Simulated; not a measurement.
# Lu4O12B4, LDA: a self-consistent calculation at fixed positions

Program: an electronic-structure code (development build), plane waves with its own PAW datasets. The cell is strained, with displaced atoms. It was generated, and needn't be a real material.

## Input

Lengths are in Å, energies in eV and positions fractional. Keys for the starting density, mixing and convergence are left out.

```yaml
crystal:
  lattice:
    - [4.686259, 2.916453, -5.159373]
    - [-2.395818, 4.343133, -0.064488]
    - [2.463423, 1.404872, 5.240772]
  atoms:
    - { symbol: Lu, position: [0.002847, 0.009092, 0.013226] }
    - { symbol: Lu, position: [0.495952, 0.485975, 0.489135] }
    - { symbol: Lu, position: [0.001828, 0.484481, 0.480487] }
    - { symbol: Lu, position: [0.503831, 0.016679, 0.007145] }
    - { symbol: O, position: [0.095924, 0.63627, 0.860493] }
    - { symbol: O, position: [0.611899, 0.132857, 0.352599] }
    - { symbol: O, position: [0.245614, 0.220446, 0.005289] }
    - { symbol: O, position: [0.761715, 0.715019, 0.495684] }
    - { symbol: O, position: [0.393097, 0.626301, 0.142075] }
    - { symbol: O, position: [0.894461, 0.142806, 0.64432] }
    - { symbol: O, position: [0.393012, 0.843499, 0.616628] }
    - { symbol: O, position: [0.903047, 0.358811, 0.145156] }
    - { symbol: O, position: [0.241587, 0.269916, 0.491247] }
    - { symbol: O, position: [0.744613, 0.78577, 0.994292] }
    - { symbol: O, position: [0.114706, 0.852393, 0.355826] }
    - { symbol: O, position: [0.609748, 0.351417, 0.840575] }
    - { symbol: B, position: [0.249637, 0.512001, 0.988599] }
    - { symbol: B, position: [0.742448, 0.010702, 0.500812] }
    - { symbol: B, position: [0.243457, 0.97883, 0.512612] }
    - { symbol: B, position: [0.751988, 0.474101, 0.998086] }
kpoints:
  mp_grid: { grid: [3, 4, 3], shift: [0.5, 0.5, 0.5] }
magnetization:
  spin_polarized: false
scf:
  occupations: { method: fermi_dirac, width: 0.0432 }
  lower_state_search: "off"
hamiltonian:
  pseudopotentials: { kind: paw }
  xc: lda
basis:
  ecutwfc: 420
```

## Result

- Free energy: -65264.3633 eV per cell, -3263.2182 eV per atom (its zero depends on the PAW datasets)
- Energy extrapolated to zero smearing: -65264.3633 eV per cell
- Valence electrons: 184
- k-points at the start of the run: 18
- Spin: not polarised

Electrons near each atom are the smooth valence density's integral over a sphere (radii in Å: Lu 1.40, O 0.95, B 1.15). The spheres may overlap, only waves up to 11 Å⁻¹ are summed, and the values aren't ionic charges.

| Atom | Electrons |
|---|---|
| Lu 1 | 23.26 |
| Lu 2 | 23.24 |
| Lu 3 | 23.37 |
| Lu 4 | 23.18 |
| O 5 | 5.90 |
| O 6 | 6.03 |
| O 7 | 5.86 |
| O 8 | 5.82 |
| O 9 | 5.89 |
| O 10 | 5.83 |
| O 11 | 5.96 |
| O 12 | 5.98 |
| O 13 | 5.88 |
| O 14 | 5.78 |
| O 15 | 5.94 |
| O 16 | 5.88 |
| B 17 | 5.23 |
| B 18 | 5.25 |
| B 19 | 5.57 |
| B 20 | 4.76 |

Long-wave Fourier components of the smooth valence density, as the integral over the cell of the density times exp(-iG·r), in electrons:

| h k l | d, Å | Re | Im |
|---|---|---|---|
| 1 0 0 | 7.301 | 1.29 | -0.73 |
| 0 0 1 | 5.765 | -0.84 | -7.52 |
| 1 0 -1 | 5.212 | 2.04 | 2.74 |
| 0 1 0 | 4.955 | -0.32 | -7.39 |
| 1 1 0 | 4.194 | -0.21 | 1.65 |
| 1 0 1 | 4.053 | -0.97 | -0.48 |
| 1 -1 0 | 4.012 | -0.46 | 1.10 |
| 0 1 1 | 3.772 | 57.8 | 0.13 |
| 0 1 -1 | 3.744 | 58.3 | -1.29 |
| 2 0 0 | 3.651 | 59.3 | -1.87 |
| 1 1 -1 | 3.641 | -0.60 | 0.77 |
| 1 -1 -1 | 3.543 | -0.06 | -1.21 |
| 2 0 -1 | 3.512 | 0.77 | 2.33 |
| 1 1 1 | 3.187 | -1.13 | 2.97 |

This state isn't known to be the ground state.
